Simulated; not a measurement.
# Li2TlMg, PBE: a self-consistent calculation at fixed positions

Program: an electronic-structure code (development build), plane waves with its own PAW datasets. The cell is strained, with displaced atoms. It was generated, and needn't be a real material.

## Input

Lengths are in Å, energies in eV and positions fractional. Keys for the starting density, mixing and convergence are left out.

```yaml
crystal:
  lattice:
    - [-0.018669, 3.442579, 3.361175]
    - [3.364291, 0.039627, 3.302879]
    - [3.453435, 3.473427, -0.049518]
  atoms:
    - { symbol: Li, position: [0.267458, 0.234111, 0.264567] }
    - { symbol: Li, position: [0.751342, 0.75163, 0.738007] }
    - { symbol: Tl, position: [0.487491, 0.487825, 0.514592] }
    - { symbol: Mg, position: [0.990298, 0.009594, 0.970014] }
kpoints:
  mp_grid: { grid: [5, 5, 5], shift: [0.0, 0.0, 0.0] }
magnetization:
  spin_polarized: false
scf:
  occupations: { method: fermi_dirac }
  lower_state_search: "off"
hamiltonian:
  pseudopotentials: { kind: paw }
  xc: pbe
basis:
  ecutwfc: 420
```

## Result

- Free energy: -13778.1070 eV per cell, -3444.5268 eV per atom (its zero depends on the PAW datasets)
- Energy extrapolated to zero smearing: -13778.0841 eV per cell
- Valence electrons: 29
- k-points at the start of the run: 63
- Spin: not polarised

Electrons near each atom are the smooth valence density's integral over a sphere (radii in Å: Li 1.40, Tl 1.40, Mg 1.40). The spheres may overlap, only waves up to 11 Å⁻¹ are summed, and the values aren't ionic charges.

| Atom | Electrons |
|---|---|
| Li 1 | 2.70 |
| Li 2 | 2.70 |
| Tl 3 | 11.34 |
| Mg 4 | 8.82 |

Long-wave Fourier components of the smooth valence density, as its integral over the cell times exp(-iG·r), in electrons:

| h k l | d, Å | Re | Im |
|---|---|---|---|
| 0 0 1 | 3.995 | -1.48 | 2.31 |
| 1 0 0 | 3.949 | -1.17 | -0.20 |
| 1 1 1 | 3.918 | -0.71 | 0.92 |
| 0 1 0 | 3.858 | -0.62 | -1.13 |
| 1 0 1 | 3.438 | 11.2 | 2.03 |
| 0 1 1 | 3.416 | 11.3 | 0.69 |
| 1 1 0 | 3.356 | 11.1 | 1.25 |
| 1 1 2 | 2.449 | 14.4 | 2.13 |
| 1 0 -1 | 2.433 | 14.7 | -0.09 |
| 2 1 1 | 2.405 | 14.4 | 2.05 |
| 1 -1 0 | 2.399 | 14.6 | 0.45 |
| 0 1 -1 | 2.397 | 14.4 | -0.55 |
| 1 2 1 | 2.357 | 14.4 | 1.58 |
| 0 1 2 | 2.088 | 1.91 | 2.29 |

This state isn't known to be the ground state.
